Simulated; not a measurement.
# BSiCePt2, PBE: a self-consistent calculation at fixed positions

Program: an electronic-structure code (development build), plane waves with its own PAW datasets. The cell is a crystal's, with a point defect. It was generated, and needn't be a real material.

## Input

Lengths are in Å, energies in eV and positions fractional. Keys for the starting density, mixing and convergence are left out.

```yaml
crystal:
  lattice:
    - [0.038451, 4.123466, 0.055621]
    - [3.997696, 0.038451, 0.058513]
    - [1.950184, 2.016424, -4.756516]
  atoms:
    - { symbol: B, position: [0.384483, 0.382404, 0.236803] }
    - { symbol: Si, position: [0.619579, 0.60912, 0.776559] }
    - { symbol: Ce, position: [0.019923, 0.000631, 0.982244] }
    - { symbol: Pt, position: [0.74219, 0.235634, 0.507045] }
    - { symbol: Pt, position: [0.244739, 0.747066, 0.498574] }
kpoints:
  mp_grid: { grid: [5, 5, 4], shift: [0.0, 0.0, 0.0] }
magnetization:
  spin_polarized: false
scf:
  occupations: { method: fermi_dirac }
  lower_state_search: "off"
hamiltonian:
  pseudopotentials: { kind: paw }
  xc: pbe
basis:
  ecutwfc: 420
```

## Result

- Free energy: -32416.6644 eV per cell, -6483.3329 eV per atom (its zero depends on the PAW datasets)
- Energy extrapolated to zero smearing: -32416.5559 eV per cell
- Valence electrons: 55
- k-points at the start of the run: 51
- Spin: not polarised

Electrons near each atom are the smooth valence density's integral over a sphere (radii in Å: B 1.15, Si 1.40, Ce 1.40, Pt 1.40). The spheres may overlap, only waves up to 11 Å⁻¹ are summed, and the values aren't ionic charges.

| Atom | Electrons |
|---|---|
| B 1 | 2.61 |
| Si 2 | 4.02 |
| Ce 3 | 9.40 |
| Pt 4 | 17.24 |
| Pt 5 | 17.21 |

Long-wave Fourier components of the smooth valence density, as its integral over the cell times exp(-iG·r), in electrons:

| h k l | d, Å | Re | Im |
|---|---|---|---|
| 0 0 1 | 4.811 | -20.6 | 1.66 |
| 1 0 0 | 3.826 | 3.45 | -0.79 |
| 1 0 1 | 3.753 | 3.08 | 0.07 |
| 0 1 0 | 3.728 | 4.48 | -0.07 |
| 0 1 1 | 3.654 | 3.25 | 0.73 |
| 1 1 1 | 2.896 | -14.5 | -1.78 |
| 1 -1 0 | 2.843 | -14.5 | -0.30 |
| 1 0 -1 | 2.564 | 4.74 | -1.05 |
| 0 1 -1 | 2.537 | 2.89 | -0.74 |
| 1 1 0 | 2.525 | 21.2 | 1.71 |
| 1 0 2 | 2.499 | 4.68 | 0.58 |
| 0 1 2 | 2.467 | 3.37 | 0.95 |
| 1 -1 1 | 2.450 | 20.4 | -0.99 |
| 1 -1 -1 | 2.446 | 20.2 | -0.17 |

This state isn't known to be the ground state.
